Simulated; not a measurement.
# PtEr, a composed functional: a self-consistent calculation at fixed positions

Program: an electronic-structure code (development build), plane waves with its own PAW datasets. The cell is a known structure type with other elements put in, at an estimated volume. It was generated, and needn't be a real material.

## Input

Lengths are in Å, energies in eV and positions fractional. Keys for the starting density, mixing and convergence are left out.

```yaml
crystal:
  lattice:
    - [3.51099515, 0.0, 0.0]
    - [0.0, 3.51099515, 0.0]
    - [0.0, 0.0, 3.51099515]
  atoms:
    - { symbol: Pt, position: [0.0, 0.0, 0.0] }
    - { symbol: Er, position: [0.5, 0.5, 0.5], spin: 3.0 }
kpoints:
  mp_grid: { grid: [3, 3, 3], shift: [0, 0, 0] }
magnetization:
  spin_polarized: true
scf:
  occupations: { method: cold, width: 0.1607 }
hamiltonian:
  pseudopotentials: { kind: paw }
  xc:
    exchange: pbe
    correlation: pbe
    exx: { coeff: 0.375, omega: 0.239 }
basis:
  ecutwfc: 420
```

## Result

The hybrid ran on the mesh above. Its free energy and density were then corrected to a 5×5×5 mesh, by adding the change that a PBE run showed between the two meshes.

- Free energy: -24616.4010 eV per cell, -12308.2005 eV per atom (its zero depends on the PAW datasets)
- Valence electrons: 40
- Spin: collinear
- Total spin moment of the cell: about 4.4 μB

Electrons near each atom are the smooth valence density's integral over a sphere (radii in Å: Pt 1.40, Er 1.40). The spheres may overlap, only waves up to 11 Å⁻¹ are summed, and the values aren't ionic charges. The spin moments are the program's own, from other spheres that don't overlap.

| Atom | Electrons | Spin moment, μB |
|---|---|---|
| Pt 1 | 17.02 | 0.34 |
| Er 2 | 19.70 | 3.29 |

Long-wave Fourier components of the smooth valence density, as the integral over the cell of the density times exp(-iG·r), in electrons:

| h k l | d, Å | Re | Im |
|---|---|---|---|
| 0 0 1 | 3.511 | -3.17 | 0.00 |
| 0 1 0 | 3.511 | -3.21 | 0.00 |
| 1 0 0 | 3.511 | -3.20 | 0.00 |
| 0 1 1 | 2.483 | 21.2 | 0.00 |
| 0 1 -1 | 2.483 | 21.2 | 0.00 |
| 1 0 1 | 2.483 | 21.2 | 0.00 |
| 1 0 -1 | 2.483 | 21.2 | 0.00 |
| 1 1 0 | 2.483 | 21.2 | 0.00 |
| 1 -1 0 | 2.483 | 21.2 | 0.00 |
| 1 1 1 | 2.027 | -3.82 | 0.00 |
| 1 1 -1 | 2.027 | -3.81 | 0.00 |
| 1 -1 1 | 2.027 | -3.82 | 0.00 |
| 1 -1 -1 | 2.027 | -3.81 | 0.00 |
| 0 0 2 | 1.756 | 13.3 | 0.00 |

This state isn't known to be the ground state. The atoms' spin moments are those before the correction to the finer mesh. A hybrid can settle in a wrong state on a partly filled d or f shell, so these values are doubtful.
